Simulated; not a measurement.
# LiGa2Au, PBEsol: a self-consistent calculation at fixed positions

Program: an electronic-structure code (development build), plane waves with its own PAW datasets. The cell is a known structure type with other elements put in, then strained and with its atoms displaced. It was generated, and needn't be a real material.

## Input

Lengths are in Å, energies in eV and positions fractional. Keys for the starting density, mixing and convergence are left out.

```yaml
crystal:
  lattice:
    - [0.001003, 3.044637, 3.044545]
    - [3.033086, 0.004685, 3.040862]
    - [3.03292, 3.040789, 0.004851]
  atoms:
    - { symbol: Li, position: [0.992472, 0.029099, 0.985335] }
    - { symbol: Ga, position: [0.254291, 0.280337, 0.245121] }
    - { symbol: Ga, position: [0.724839, 0.726768, 0.774439] }
    - { symbol: Au, position: [0.496056, 0.514254, 0.493587] }
kpoints:
  mp_grid: { grid: [5, 5, 5], shift: [0.0, 0.5, 0.5] }
magnetization:
  spin_polarized: false
scf:
  occupations: { method: fermi_dirac }
  lower_state_search: "off"
hamiltonian:
  pseudopotentials: { kind: paw }
  xc: pbesol
basis:
  ecutwfc: 420
```

## Result

- Free energy: -20697.4723 eV per cell, -5174.3681 eV per atom (its zero depends on the PAW datasets)
- Energy extrapolated to zero smearing: -20697.4524 eV per cell
- Valence electrons: 48
- k-points at the start of the run: 63
- Spin: not polarised

Electrons near each atom are the smooth valence density's integral over a sphere (radii in Å: Li 1.40, Ga 1.40, Au 1.40). The spheres may overlap, only waves up to 11 Å⁻¹ are summed, and the values aren't ionic charges.

| Atom | Electrons |
|---|---|
| Li 1 | 3.12 |
| Ga 2 | 12.25 |
| Ga 3 | 12.26 |
| Au 4 | 18.21 |

Long-wave Fourier components of the smooth valence density, as its integral over the cell times exp(-iG·r), in electrons:

| h k l | d, Å | Re | Im |
|---|---|---|---|
| 1 1 1 | 3.512 | -7.91 | 0.17 |
| 1 0 0 | 3.510 | -13.0 | -0.35 |
| 0 1 0 | 3.505 | -14.4 | 0.88 |
| 0 0 1 | 3.504 | -9.38 | -0.45 |
| 1 0 1 | 3.040 | -4.66 | 0.96 |
| 1 1 0 | 3.040 | -4.02 | -1.79 |
| 0 1 1 | 3.033 | -4.53 | 0.77 |
| 2 1 1 | 2.153 | 23.5 | 0.68 |
| 1 2 1 | 2.147 | 23.0 | -1.79 |
| 1 1 2 | 2.147 | 23.8 | -0.95 |
| 0 1 -1 | 2.147 | 23.3 | -0.88 |
| 1 -1 0 | 2.147 | 23.7 | 2.51 |
| 1 0 -1 | 2.147 | 23.5 | 1.62 |
| 2 1 2 | 1.835 | -6.70 | -0.08 |

This state isn't known to be the ground state.
